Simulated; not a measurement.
# Ir2V2, PBE with spin-orbit coupling: a self-consistent calculation at fixed positions

Program: an electronic-structure code (development build), plane waves with its own PAW datasets. The cell matches entry 2310206 of the Crystallography Open Database, at 0.979 times its volume per atom.

## Input

Lengths are in Å, energies in eV and positions fractional. Keys for the starting density, mixing and convergence are left out.

```yaml
crystal:
  lattice:
    - [2.874958, 3.354035, 0.0]
    - [2.874958, -3.354035, 0.0]
    - [0.0, 0.0, -2.776164]
  atoms:
    - { symbol: Ir, position: [0.22, 0.78, 0.5] }
    - { symbol: Ir, position: [0.78, 0.22, 0.5] }
    - { symbol: V, position: [0.28, 0.28, 0.0] }
    - { symbol: V, position: [0.72, 0.72, 0.0] }
kpoints:
  mp_grid: { grid: [4, 4, 6], shift: [0.5, 0.5, 0.0] }
magnetization:
  noncollinear: true
  spin_orbit: true
scf:
  occupations: { method: fermi_dirac, width: 0.0183 }
hamiltonian:
  pseudopotentials: { kind: paw_fr }
  xc: pbe
basis:
  ecutwfc: 420
```

## Result

- Free energy: -29761.2701 eV per cell, -7440.3175 eV per atom (its zero depends on the PAW datasets)
- Energy extrapolated to zero smearing: -29761.2674 eV per cell
- Valence electrons: 60
- k-points at the start of the run: 24
- Spin: spinor wavefunctions, with every site's spin moment under 0.01 μB

Electrons near each atom are the smooth valence density's integral over a sphere (radii in Å: Ir 1.40, V 1.40). The spheres may overlap, only waves up to 11 Å⁻¹ are summed, and the values aren't ionic charges.

| Atom | Electrons |
|---|---|
| Ir 1 | 16.26 |
| Ir 2 | 16.26 |
| V 3 | 12.71 |
| V 4 | 12.71 |

Long-wave Fourier components of the smooth valence density, as its integral over the cell times exp(-iG·r), in electrons:

| h k l | d, Å | Re | Im |
|---|---|---|---|
| 0 1 0 | 4.366 | 0.98 | 0.00 |
| 1 0 0 | 4.366 | 0.98 | 0.00 |
| 1 -1 0 | 3.354 | -2.33 | 0.00 |
| 1 1 0 | 2.875 | 4.05 | 0.00 |
| 0 0 1 | 2.776 | -2.57 | 0.00 |
| 0 1 1 | 2.343 | -5.27 | 0.00 |
| 0 1 -1 | 2.343 | -5.27 | 0.00 |
| 1 0 1 | 2.343 | -5.27 | 0.00 |
| 1 0 -1 | 2.343 | -5.27 | 0.00 |
| 0 2 0 | 2.183 | -23.8 | 0.00 |
| 2 0 0 | 2.183 | -23.8 | 0.00 |
| 1 -1 1 | 2.139 | 24.0 | 0.00 |
| 1 -1 -1 | 2.139 | 24.0 | 0.00 |
| 1 -2 0 | 2.084 | -8.74 | 0.00 |

This state isn't known to be the ground state.
